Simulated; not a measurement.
# Ni2O6CsPr, a composed functional: a self-consistent calculation at fixed positions

Program: an electronic-structure code (development build), plane waves with its own PAW datasets. The cell is a known structure type with other elements put in, then strained and with its atoms displaced. It was generated, and needn't be a real material.

## Input

Lengths are in Å, energies in eV and positions fractional. Keys for the starting density, mixing and convergence are left out.

```yaml
crystal:
  lattice:
    - [4.045914, -0.146471, 0.02188]
    - [-0.146471, 3.887041, -0.038429]
    - [0.042726, -0.075041, 7.523897]
  atoms:
    - { symbol: Ni, position: [0.500674, 0.493708, 0.250099] }
    - { symbol: Ni, position: [0.497701, 0.505475, 0.753217] }
    - { symbol: O, position: [0.489882, 0.997807, 0.219488] }
    - { symbol: O, position: [0.002907, 0.494201, 0.221718] }
    - { symbol: O, position: [0.497808, 0.994956, 0.777462] }
    - { symbol: O, position: [0.010105, 0.497488, 0.76764] }
    - { symbol: Cs, position: [0.998542, 0.999246, 0.001411] }
    - { symbol: Pr, position: [0.011145, 0.991492, 0.50178] }
    - { symbol: O, position: [0.498113, 0.505953, 0.002796] }
    - { symbol: O, position: [0.504125, 0.49535, 0.501466] }
kpoints:
  mp_grid: { grid: [5, 5, 3], shift: [0.0, 0.5, 0.0] }
magnetization:
  spin_polarized: false
scf:
  occupations: { method: fermi_dirac }
  lower_state_search: standard
hamiltonian:
  pseudopotentials: { kind: paw }
  xc: { exchange: r2scan, correlation: pbe }
basis:
  ecutwfc: 500
```

## Result

- Free energy: -27728.5201 eV per cell, -2772.8520 eV per atom (its zero depends on the PAW datasets)
- Energy extrapolated to zero smearing: -27728.2930 eV per cell
- Valence electrons: 94
- k-points at the start of the run: 38
- Spin: not polarised

Electrons near each atom are the smooth valence density's integral over a sphere (radii in Å: Ni 1.38, O 0.95, Cs 1.40, Pr 1.40). The spheres may overlap, only waves up to 11 Å⁻¹ are summed, and the values aren't ionic charges.

| Atom | Electrons |
|---|---|
| Ni 1 | 18.35 |
| Ni 2 | 18.36 |
| O 3 | 5.61 |
| O 4 | 5.59 |
| O 5 | 5.62 |
| O 6 | 5.60 |
| Cs 7 | 6.84 |
| Pr 8 | 10.09 |
| O 9 | 5.62 |
| O 10 | 5.70 |

Long-wave Fourier components of the smooth valence density, as its integral over the cell times exp(-iG·r), in electrons:

| h k l | d, Å | Re | Im |
|---|---|---|---|
| 0 0 1 | 7.522 | 0.69 | 0.09 |
| 1 0 0 | 4.037 | -27.8 | -1.40 |
| 0 1 0 | 3.879 | -27.7 | 0.35 |
| 0 0 2 | 3.761 | -26.7 | -0.72 |
| 1 0 1 | 3.572 | -3.02 | 0.32 |
| 1 0 -1 | 3.543 | -3.51 | 0.10 |
| 0 1 -1 | 3.475 | -1.25 | -0.05 |
| 0 1 1 | 3.421 | -3.69 | 0.05 |
| 1 -1 0 | 2.906 | 25.5 | -0.16 |
| 1 0 2 | 2.766 | 24.3 | -0.35 |
| 1 0 -2 | 2.738 | 24.2 | 1.37 |
| 1 -1 1 | 2.731 | -6.50 | 1.03 |
| 0 1 -2 | 2.727 | 24.5 | 0.47 |
| 1 1 0 | 2.700 | 24.1 | -0.33 |

This state isn't known to be the ground state.
